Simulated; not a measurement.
# HoNiSb, PBE: a self-consistent calculation at fixed positions

Program: an electronic-structure code (development build), plane waves with its own PAW datasets. The cell is a known structure type with other elements put in, then strained and with its atoms displaced. It was generated, and needn't be a real material.

## Input

Lengths are in Å, energies in eV and positions fractional. Keys for the starting density, mixing and convergence are left out.

```yaml
crystal:
  lattice:
    - [-0.007057, 3.174482, 3.172657]
    - [3.181914, -0.030463, 3.196062]
    - [3.159285, 3.175259, -0.007834]
  atoms:
    - { symbol: Ho, position: [0.478431, 0.546578, 0.504286] }
    - { symbol: Ni, position: [0.260381, 0.212765, 0.255166] }
    - { symbol: Sb, position: [0.999918, 0.037336, 0.957814] }
kpoints:
  mp_grid: { grid: [5, 5, 5], shift: [0.0, 0.5, 0.0] }
magnetization:
  spin_polarized: false
scf:
  occupations: { method: fermi_dirac }
  lower_state_search: "off"
hamiltonian:
  pseudopotentials: { kind: paw }
  xc: pbe
basis:
  ecutwfc: 420
```

## Result

- Free energy: -23643.1363 eV per cell, -7881.0454 eV per atom (its zero depends on the PAW datasets)
- Energy extrapolated to zero smearing: -23642.7738 eV per cell
- Valence electrons: 54
- k-points at the start of the run: 63
- Spin: not polarised

Electrons near each atom are the smooth valence density's integral over a sphere (radii in Å: Ho 1.40, Ni 1.38, Sb 1.40). The spheres may overlap, only waves up to 11 Å⁻¹ are summed, and the values aren't ionic charges.

| Atom | Electrons |
|---|---|
| Ho 1 | 19.08 |
| Ni 2 | 17.77 |
| Sb 3 | 13.27 |

Long-wave Fourier components of the smooth valence density, as its integral over the cell times exp(-iG·r), in electrons:

| h k l | d, Å | Re | Im |
|---|---|---|---|
| 0 1 0 | 3.706 | -1.14 | -12.5 |
| 0 0 1 | 3.671 | -5.83 | -11.7 |
| 1 0 0 | 3.670 | -5.84 | -16.9 |
| 1 1 1 | 3.659 | -6.77 | 17.8 |
| 1 0 1 | 3.190 | 9.09 | 5.36 |
| 1 1 0 | 3.188 | 9.20 | -6.74 |
| 0 1 1 | 3.174 | 8.94 | -6.95 |
| 0 1 -1 | 2.266 | 27.4 | -2.98 |
| 1 -1 0 | 2.260 | 27.3 | 2.61 |
| 1 2 1 | 2.255 | 26.8 | -2.09 |
| 2 1 1 | 2.244 | 28.8 | 0.50 |
| 1 0 -1 | 2.244 | 28.4 | -0.38 |
| 1 1 2 | 2.240 | 28.1 | 0.88 |
| 1 -1 1 | 1.933 | -6.73 | -10.4 |

This state isn't known to be the ground state.
